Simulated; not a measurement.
# Cs2Hg2Cl6, a composed functional: a self-consistent calculation at fixed positions

Program: an electronic-structure code (development build), plane waves with its own PAW datasets. The cell is a slab in vacuum. It was generated, and needn't be a real material.

## Input

Lengths are in Å, energies in eV and positions fractional. Keys for the starting density, mixing and convergence are left out.

```yaml
crystal:
  lattice:
    - [5.617299, 0.0, 0.0]
    - [0.080762, 5.479285, 0.0]
    - [0.0, 0.0, 25.5555413]
  atoms:
    - { symbol: Cs, position: [0.943481, 0.996549, 0.44353241] }
    - { symbol: Cs, position: [0.872606, 0.049106, 0.66668814] }
    - { symbol: Hg, position: [0.502366, 0.438394, 0.34770833] }
    - { symbol: Hg, position: [0.437325, 0.561147, 0.55426412] }
    - { symbol: Cl, position: [0.516788, 0.933639, 0.33260888] }
    - { symbol: Cl, position: [0.405232, 0.994222, 0.54411768] }
    - { symbol: Cl, position: [0.475148, 0.542617, 0.44999966] }
    - { symbol: Cl, position: [0.416481, 0.53761, 0.66739112] }
    - { symbol: Cl, position: [0.985627, 0.546136, 0.34684291] }
    - { symbol: Cl, position: [0.96201, 0.511884, 0.56883128] }
kpoints:
  mp_grid: { grid: [3, 4, 1], shift: [0.0, 0.5, 0.0] }
magnetization:
  spin_polarized: false
scf:
  occupations: { method: fermi_dirac, width: 0.0628 }
  lower_state_search: "off"
hamiltonian:
  pseudopotentials: { kind: paw }
  xc: { exchange: r2scan, correlation: pbe }
efield:
  axis: 3
  dipole_correction: true
  amplitude: -0.104
basis:
  ecutwfc: 500
```

## Result

- Free energy: -45537.1881 eV per cell, -4553.7188 eV per atom (its zero depends on the PAW datasets)
- Energy extrapolated to zero smearing: -45537.1881 eV per cell
- Valence electrons: 100
- k-points at the start of the run: 6
- Spin: not polarised

Electrons near each atom are the smooth valence density's integral over a sphere (radii in Å: Cs 1.40, Hg 1.40, Cl 1.28). The spheres may overlap, only waves up to 11 Å⁻¹ are summed, and the values aren't ionic charges.

| Atom | Electrons |
|---|---|
| Cs 1 | 6.68 |
| Cs 2 | 6.68 |
| Hg 3 | 18.23 |
| Hg 4 | 18.35 |
| Cl 5 | 6.15 |
| Cl 6 | 6.26 |
| Cl 7 | 6.21 |
| Cl 8 | 6.19 |
| Cl 9 | 6.15 |
| Cl 10 | 6.19 |

Long-wave Fourier components of the smooth valence density, as the integral over the cell of the density times exp(-iG·r), in electrons:

| h k l | d, Å | Re | Im |
|---|---|---|---|
| 0 0 1 | 25.555 | -73.3 | -8.02 |
| 0 0 2 | 12.778 | 17.1 | 5.70 |
| 0 0 3 | 8.518 | 21.6 | 8.52 |
| 0 0 4 | 6.389 | -19.4 | -25.5 |
| 1 0 0 | 5.617 | -32.5 | -4.30 |
| 1 0 1 | 5.486 | 26.8 | 14.1 |
| 1 0 -1 | 5.486 | 21.0 | -3.43 |
| 0 1 0 | 5.479 | -30.9 | 5.89 |
| 0 1 1 | 5.357 | 20.2 | -0.24 |
| 0 1 -1 | 5.357 | 26.6 | -12.4 |
| 1 0 2 | 5.142 | -11.2 | -13.2 |
| 1 0 -2 | 5.142 | -0.14 | -0.95 |
| 0 0 5 | 5.111 | -5.05 | 32.1 |
| 0 1 2 | 5.036 | -0.88 | 3.71 |

This state isn't known to be the ground state.
